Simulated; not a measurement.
# Ge2NdCo2, PBE: a self-consistent calculation at fixed positions

Program: an electronic-structure code (development build), plane waves with its own PAW datasets. The cell is a known structure type with other elements put in, then strained and with its atoms displaced. It was generated, and needn't be a real material.

## Input

Lengths are in Å, energies in eV and positions fractional. Keys for the starting density, mixing and convergence are left out.

```yaml
crystal:
  lattice:
    - [0.01952, 4.079123, -0.046662]
    - [4.085716, 0.01952, -0.017645]
    - [2.074697, 2.107707, -5.158217]
  atoms:
    - { symbol: Ge, position: [0.343301, 0.362067, 0.265261] }
    - { symbol: Ge, position: [0.590112, 0.556195, 0.780619] }
    - { symbol: Nd, position: [0.981315, 0.926644, 0.015387] }
    - { symbol: Co, position: [0.71357, 0.248041, 0.557857] }
    - { symbol: Co, position: [0.249105, 0.760925, 0.508664] }
kpoints:
  mp_grid: { grid: [5, 5, 4], shift: [0.0, 0.5, 0.5] }
magnetization:
  spin_polarized: false
scf:
  occupations: { method: fermi_dirac }
  lower_state_search: "off"
hamiltonian:
  pseudopotentials: { kind: paw }
  xc: pbe
basis:
  ecutwfc: 420
```

## Result

- Free energy: -26173.6390 eV per cell, -5234.7278 eV per atom (its zero depends on the PAW datasets)
- Energy extrapolated to zero smearing: -26173.3089 eV per cell
- Valence electrons: 76
- k-points at the start of the run: 50
- Spin: not polarised

Electrons near each atom are the smooth valence density's integral over a sphere (radii in Å: Ge 1.40, Nd 1.40, Co 1.39). The spheres may overlap, only waves up to 11 Å⁻¹ are summed, and the values aren't ionic charges.

| Atom | Electrons |
|---|---|
| Ge 1 | 13.27 |
| Ge 2 | 13.51 |
| Nd 3 | 11.59 |
| Co 4 | 16.90 |
| Co 5 | 16.70 |

Long-wave Fourier components of the smooth valence density, as its integral over the cell times exp(-iG·r), in electrons:

| h k l | d, Å | Re | Im |
|---|---|---|---|
| 0 0 1 | 5.125 | -17.9 | 5.07 |
| 1 0 1 | 3.819 | -8.75 | -0.77 |
| 0 1 1 | 3.806 | -2.23 | 0.80 |
| 0 1 0 | 3.784 | -8.60 | -0.80 |
| 1 0 0 | 3.760 | -9.98 | -2.61 |
| 1 1 1 | 2.900 | -1.31 | 11.9 |
| 1 -1 0 | 2.873 | -0.01 | -6.56 |
| 1 0 2 | 2.649 | 21.4 | -2.69 |
| 0 1 2 | 2.632 | 13.2 | 3.77 |
| 0 1 -1 | 2.610 | 8.74 | 5.74 |
| 1 0 -1 | 2.590 | 22.0 | 7.13 |
| 0 0 2 | 2.562 | 8.20 | -4.90 |
| 1 1 2 | 2.548 | 24.6 | -5.73 |
| 1 -1 1 | 2.517 | 30.8 | -4.24 |

This state isn't known to be the ground state.
